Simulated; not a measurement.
# NbCl6K2, r2SCAN: a self-consistent calculation at fixed positions

Program: an electronic-structure code (development build), plane waves with its own PAW datasets. The cell is a known structure type with other elements put in, at an estimated volume. It was generated, and needn't be a real material.

## Input

Lengths are in Å, energies in eV and positions fractional. Keys for the starting density, mixing and convergence are left out.

```yaml
crystal:
  lattice:
    - [0.0, 4.908353, 4.908353]
    - [4.908353, 0.0, 4.908353]
    - [4.908353, 4.908353, 0.0]
  atoms:
    - { symbol: Nb, position: [0.0, 0.0, 0.0] }
    - { symbol: Cl, position: [0.765, 0.235, 0.235] }
    - { symbol: Cl, position: [0.235, 0.765, 0.235] }
    - { symbol: Cl, position: [0.235, 0.765, 0.765] }
    - { symbol: Cl, position: [0.765, 0.235, 0.765] }
    - { symbol: Cl, position: [0.235, 0.235, 0.765] }
    - { symbol: Cl, position: [0.765, 0.765, 0.235] }
    - { symbol: K, position: [0.25, 0.25, 0.25] }
    - { symbol: K, position: [0.75, 0.75, 0.75] }
kpoints:
  mp_grid: { grid: [3, 3, 3], shift: [0.0, 0.0, 0.0] }
magnetization:
  spin_polarized: false
scf:
  occupations: { method: fermi_dirac }
  lower_state_search: "off"
hamiltonian:
  pseudopotentials: { kind: paw }
  xc: r2scan
basis:
  ecutwfc: 500
```

## Result

- Free energy: -14166.0831 eV per cell, -1574.0092 eV per atom (its zero depends on the PAW datasets)
- Energy extrapolated to zero smearing: -14165.9848 eV per cell
- Valence electrons: 73
- k-points at the start of the run: 4
- Spin: not polarised

Electrons near each atom are the smooth valence density's integral over a sphere (radii in Å: Nb 1.40, Cl 1.28, K 1.40). The spheres may overlap, only waves up to 11 Å⁻¹ are summed, and the values aren't ionic charges.

| Atom | Electrons |
|---|---|
| Nb 1 | 11.71 |
| Cl 2 | 6.32 |
| Cl 3 | 6.32 |
| Cl 4 | 6.32 |
| Cl 5 | 6.32 |
| Cl 6 | 6.32 |
| Cl 7 | 6.32 |
| K 8 | 7.79 |
| K 9 | 7.79 |

Long-wave Fourier components of the smooth valence density, as its integral over the cell times exp(-iG·r), in electrons:

| h k l | d, Å | Re | Im |
|---|---|---|---|
| 0 0 1 | 5.668 | 13.7 | 0.00 |
| 0 1 0 | 5.668 | 13.7 | 0.00 |
| 1 0 0 | 5.668 | 13.7 | 0.00 |
| 1 1 1 | 5.668 | 13.7 | 0.00 |
| 0 1 1 | 4.908 | 7.15 | 0.00 |
| 1 0 1 | 4.908 | 7.15 | 0.00 |
| 1 1 0 | 4.908 | 7.15 | 0.00 |
| 0 1 -1 | 3.471 | 10.8 | 0.00 |
| 1 0 -1 | 3.471 | 10.8 | 0.00 |
| 1 1 2 | 3.471 | 10.8 | 0.00 |
| 1 2 1 | 3.471 | 10.8 | 0.00 |
| 1 -1 0 | 3.471 | 10.8 | 0.00 |
| 2 1 1 | 3.471 | 10.8 | 0.00 |
| 0 1 2 | 2.960 | 5.93 | 0.00 |

This state isn't known to be the ground state.
